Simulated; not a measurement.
# CoW2B2, PBE with spin-orbit coupling: a self-consistent calculation at fixed positions

Program: an electronic-structure code (development build), plane waves with its own PAW datasets. The cell matches entry 1510989 of the Crystallography Open Database, at 1.023 times its volume per atom.

## Input

Lengths are in Å, energies in eV and positions fractional. Keys for the starting density, mixing and convergence are left out.

```yaml
crystal:
  lattice:
    - [0.0, 0.0, 3.201271]
    - [3.564525, -2.299434, 1.600636]
    - [3.564525, 2.299434, -1.600636]
  atoms:
    - { symbol: Co, position: [0.0, 0.0, 0.0] }
    - { symbol: W, position: [0.5, 0.705, 0.705] }
    - { symbol: W, position: [0.5, 0.295, 0.295] }
    - { symbol: B, position: [0.8, 0.7, 0.3] }
    - { symbol: B, position: [0.2, 0.3, 0.7] }
kpoints:
  mp_grid: { grid: [7, 5, 5], shift: [0.0, 0.0, 0.0] }
magnetization:
  noncollinear: true
  spin_orbit: true
scf:
  occupations: { method: fermi_dirac }
hamiltonian:
  pseudopotentials: { kind: paw_fr }
  xc: pbe
basis:
  ecutwfc: 420
```

## Result

- Free energy: -26259.4560 eV per cell, -5251.8912 eV per atom (its zero depends on the PAW datasets)
- Energy extrapolated to zero smearing: -26259.4099 eV per cell
- Valence electrons: 51
- k-points at the start of the run: 54
- Spin: spinor wavefunctions, with every site's spin moment under 0.01 μB

Electrons near each atom are the smooth valence density's integral over a sphere (radii in Å: Co 1.39, W 1.40, B 1.15). The spheres may overlap, only waves up to 11 Å⁻¹ are summed, and the values aren't ionic charges.

| Atom | Electrons |
|---|---|
| Co 1 | 17.59 |
| W 2 | 12.71 |
| W 3 | 12.71 |
| B 4 | 3.24 |
| B 5 | 3.24 |

Long-wave Fourier components of the smooth valence density, as its integral over the cell times exp(-iG·r), in electrons:

| h k l | d, Å | Re | Im |
|---|---|---|---|
| 0 0 1 | 3.865 | 7.72 | 0.00 |
| 0 1 0 | 3.865 | 7.72 | 0.00 |
| 0 1 1 | 3.564 | 2.43 | 0.00 |
| 1 0 -1 | 2.920 | 13.8 | 0.00 |
| 1 1 0 | 2.920 | 13.8 | 0.00 |
| 1 1 -1 | 2.627 | 0.08 | 0.00 |
| 1 0 0 | 2.627 | 0.08 | 0.00 |
| 0 1 -1 | 2.299 | 19.4 | 0.00 |
| 1 2 0 | 2.115 | 17.6 | 0.00 |
| 1 0 -2 | 2.115 | 17.6 | 0.00 |
| 1 1 1 | 2.115 | 17.6 | 0.00 |
| 1 -1 -1 | 2.115 | 17.6 | 0.00 |
| 0 1 2 | 2.111 | 16.1 | 0.00 |
| 0 2 1 | 2.111 | 16.1 | 0.00 |

This state isn't known to be the ground state.
